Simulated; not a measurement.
# Ba2P4, r2SCAN: a self-consistent calculation at fixed positions

Program: an electronic-structure code (development build), plane waves with its own PAW datasets. The cell is a known structure type with other elements put in, then strained and with its atoms displaced. It was generated, and needn't be a real material.

## Input

Lengths are in Å, energies in eV and positions fractional. Keys for the starting density, mixing and convergence are left out.

```yaml
crystal:
  lattice:
    - [0.022232, 4.856184, -8.7e-05]
    - [4.861167, 0.022232, 0.001397]
    - [2.439536, 2.439342, -7.539728]
  atoms:
    - { symbol: Ba, position: [0.015696, 0.001764, 0.983452] }
    - { symbol: Ba, position: [0.753086, 0.284862, 0.484494] }
    - { symbol: P, position: [0.428049, 0.423841, 0.176462] }
    - { symbol: P, position: [0.101663, 0.680876, 0.675888] }
    - { symbol: P, position: [0.378929, 0.824241, 0.32905] }
    - { symbol: P, position: [0.590655, 0.534943, 0.837558] }
kpoints:
  mp_grid: { grid: [4, 4, 3], shift: [0.5, 0.5, 0.5] }
magnetization:
  spin_polarized: false
scf:
  occupations: { method: fermi_dirac }
  lower_state_search: "off"
hamiltonian:
  pseudopotentials: { kind: paw }
  xc: r2scan
basis:
  ecutwfc: 500
```

## Result

- Free energy: -14969.5361 eV per cell, -2494.9227 eV per atom (its zero depends on the PAW datasets)
- Energy extrapolated to zero smearing: -14969.4997 eV per cell
- Valence electrons: 40
- k-points at the start of the run: 24
- Spin: not polarised

Electrons near each atom are the smooth valence density's integral over a sphere (radii in Å: Ba 1.40, P 1.39). The spheres may overlap, only waves up to 11 Å⁻¹ are summed, and the values aren't ionic charges.

| Atom | Electrons |
|---|---|
| Ba 1 | 7.32 |
| Ba 2 | 7.32 |
| P 3 | 4.22 |
| P 4 | 4.25 |
| P 5 | 4.20 |
| P 6 | 4.26 |

Long-wave Fourier components of the smooth valence density, as its integral over the cell times exp(-iG·r), in electrons:

| h k l | d, Å | Re | Im |
|---|---|---|---|
| 0 0 1 | 7.540 | 0.17 | -0.06 |
| 0 1 0 | 4.627 | -1.38 | -0.75 |
| 0 1 1 | 4.626 | 1.57 | 0.76 |
| 1 0 1 | 4.622 | 0.58 | 1.08 |
| 1 0 0 | 4.622 | 0.61 | 1.49 |
| 0 0 2 | 3.770 | 3.49 | 2.30 |
| 0 1 -1 | 3.495 | 4.92 | 3.29 |
| 0 1 2 | 3.493 | 5.05 | -4.13 |
| 1 0 2 | 3.493 | 3.73 | 3.43 |
| 1 0 -1 | 3.493 | 3.81 | -6.96 |
| 1 1 1 | 3.451 | 0.04 | 0.60 |
| 1 -1 0 | 3.420 | 0.32 | -2.33 |
| 1 1 0 | 3.139 | 10.7 | -1.06 |
| 1 1 2 | 3.138 | 10.9 | 0.22 |

This state isn't known to be the ground state.
